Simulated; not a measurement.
# Cu2Sc2O4, r2SCAN +U: a self-consistent calculation at fixed positions

Program: an electronic-structure code (development build), plane waves with its own PAW datasets. The cell matches entry 4000165 of the Crystallography Open Database, at 0.966 times its volume per atom.

## Input

Lengths are in Å, energies in eV and positions fractional. Keys for the starting density, mixing and convergence are left out.

```yaml
crystal:
  lattice:
    - [3.1947654, 0.0, 0.0]
    - [-1.5973827, 2.76674691, 0.0]
    - [0.0, 0.0, 11.28820402]
  atoms:
    - { symbol: Cu, position: [0.3333, 0.6667, 0.25] }
    - { symbol: Cu, position: [0.6666, 0.3333, 0.75] }
    - { symbol: Sc, position: [0.0, 0.0, 0.0] }
    - { symbol: Sc, position: [0.0, 0.0, 0.5] }
    - { symbol: O, position: [0.3333, 0.6667, 0.08976] }
    - { symbol: O, position: [0.6666, 0.3333, 0.58976] }
    - { symbol: O, position: [0.3333, 0.6667, 0.41024] }
    - { symbol: O, position: [0.6667, 0.3334, 0.91024] }
kpoints:
  mp_grid: { grid: [6, 6, 2], shift: [0.0, 0.0, 0.5] }
magnetization:
  spin_polarized: false
scf:
  occupations: { method: gaussian, width: 0.2935 }
hamiltonian:
  pseudopotentials: { kind: paw }
  xc: r2scan
  hubbard:
    projectors: all-electron-ortho-atomic
    sites: [{ species: Cu, l: d, u_eff: 2.11 }]
basis:
  ecutwfc: 500
```

## Result

- Free energy: -19827.7324 eV per cell, -2478.4666 eV per atom (its zero depends on the PAW datasets)
- Energy extrapolated to zero smearing: -19827.7324 eV per cell
- Valence electrons: 84
- k-points at the start of the run: 36
- Spin: not polarised

Electrons near each atom are the smooth valence density's integral over a sphere (radii in Å: Cu 1.40, Sc 1.40, O 0.95). The spheres may overlap, only waves up to 11 Å⁻¹ are summed, and the values aren't ionic charges.

| Atom | Electrons |
|---|---|
| Cu 1 | 19.16 |
| Cu 2 | 19.16 |
| Sc 3 | 10.00 |
| Sc 4 | 10.01 |
| O 5 | 5.83 |
| O 6 | 5.83 |
| O 7 | 5.83 |
| O 8 | 5.83 |

Eigenvalues of the Hubbard occupation matrices (for one spin):

- Cu 1 3d: 0.86 0.99 0.99 1.00 1.00
- Cu 2 3d: 0.86 0.99 0.99 1.00 1.00

Long-wave Fourier components of the smooth valence density, as its integral over the cell times exp(-iG·r), in electrons:

| h k l | d, Å | Re | Im |
|---|---|---|---|
| 0 0 2 | 5.644 | -7.23 | 0.00 |
| 0 0 4 | 2.822 | 29.4 | 0.00 |
| 1 0 0 | 2.767 | -10.9 | -0.01 |
| 1 -1 0 | 2.767 | -10.9 | -0.01 |
| 0 1 0 | 2.767 | -10.9 | 0.00 |
| 1 0 1 | 2.687 | -31.6 | -0.01 |
| 1 0 -1 | 2.687 | 31.6 | 0.01 |
| 1 -1 1 | 2.687 | 31.6 | 0.01 |
| 1 -1 -1 | 2.687 | -31.6 | -0.01 |
| 0 1 1 | 2.687 | 31.6 | 0.00 |
| 0 1 -1 | 2.687 | -31.7 | 0.00 |
| 1 0 2 | 2.484 | 20.4 | 0.01 |
| 1 0 -2 | 2.484 | 20.4 | 0.00 |
| 1 -1 2 | 2.484 | 20.4 | 0.00 |

This state isn't known to be the ground state.
